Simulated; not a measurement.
# SC2NH7, r2SCAN: a self-consistent calculation at fixed positions

Program: an electronic-structure code (development build), plane waves with its own PAW datasets. The system is an isolated atom, molecule or cluster in a periodic box.

## Input

Lengths are in Å, energies in eV and positions fractional. Keys for the starting density, mixing and convergence are left out.

```yaml
crystal:
  lattice:
    - [14.771272, 0.0, 0.0]
    - [0.0, 13.702083, 0.0]
    - [0.0, 0.0, 13.368063]
  atoms:
    - { symbol: S, position: [0.417487296, 0.471228603, 0.543101764] }
    - { symbol: C, position: [0.533798885, 0.460840741, 0.535968237] }
    - { symbol: C, position: [0.575938622, 0.52162138, 0.455868726] }
    - { symbol: "N", position: [0.407476088, 0.570443064, 0.604265136] }
    - { symbol: H, position: [0.560510137, 0.481260435, 0.61195967] }
    - { symbol: H, position: [0.556661017, 0.378580953, 0.522391652] }
    - { symbol: H, position: [0.56540006, 0.59223778, 0.476848343] }
    - { symbol: H, position: [0.546072312, 0.500055796, 0.38804033] }
    - { symbol: H, position: [0.648821893, 0.510316306, 0.452991639] }
    - { symbol: H, position: [0.462584604, 0.621419047, 0.577346646] }
    - { symbol: H, position: [0.351178107, 0.609295735, 0.593020992] }
kpoints:
  mp_grid: { grid: [1, 1, 1], shift: [0.0, 0.0, 0.0] }
magnetization:
  spin_polarized: false
scf:
  occupations: { method: fermi_dirac }
  lower_state_search: "off"
hamiltonian:
  pseudopotentials: { kind: paw }
  xc: r2scan
basis:
  ecutwfc: 500
```

## Result

- Free energy: -1905.3510 eV per cell, -173.2137 eV per atom (its zero depends on the PAW datasets)
- Energy extrapolated to zero smearing: -1905.3510 eV per cell
- Valence electrons: 26
- k-points at the start of the run: 1
- Spin: not polarised

Electrons near each atom are the smooth valence density's integral over a sphere (radii in Å: S 1.32, C 1.06, N 1.02, H 0.66). The spheres may overlap, only waves up to 11 Å⁻¹ are summed, and the values aren't ionic charges.

| Atom | Electrons |
|---|---|
| S 1 | 6.27 |
| C 2 | 4.56 |
| C 3 | 4.82 |
| N 4 | 5.47 |
| H 5 | 0.84 |
| H 6 | 0.77 |
| H 7 | 0.98 |
| H 8 | 0.93 |
| H 9 | 0.88 |
| H 10 | 0.79 |
| H 11 | 0.99 |

Long-wave Fourier components of the smooth valence density, as its integral over the cell times exp(-iG·r), in electrons:

| h k l | d, Å | Re | Im |
|---|---|---|---|
| 1 0 0 | 14.771 | -22.2 | -1.91 |
| 0 1 0 | 13.702 | -23.7 | 1.62 |
| 0 0 1 | 13.368 | -22.9 | 5.05 |
| 1 1 0 | 10.046 | 21.4 | 0.35 |
| 1 -1 0 | 10.046 | 19.2 | 2.63 |
| 1 0 1 | 9.912 | 23.0 | -3.00 |
| 1 0 -1 | 9.912 | 16.3 | 5.50 |
| 0 1 1 | 9.569 | 20.0 | -5.41 |
| 0 1 -1 | 9.569 | 21.9 | 3.28 |
| 1 1 1 | 8.031 | -21.1 | 4.49 |
| 1 1 -1 | 8.031 | -16.4 | -4.96 |
| 1 -1 1 | 8.031 | -20.8 | 0.96 |
| 1 -1 -1 | 8.031 | -13.4 | -4.25 |
| 2 0 0 | 7.386 | 13.0 | 2.49 |

This state isn't known to be the ground state.
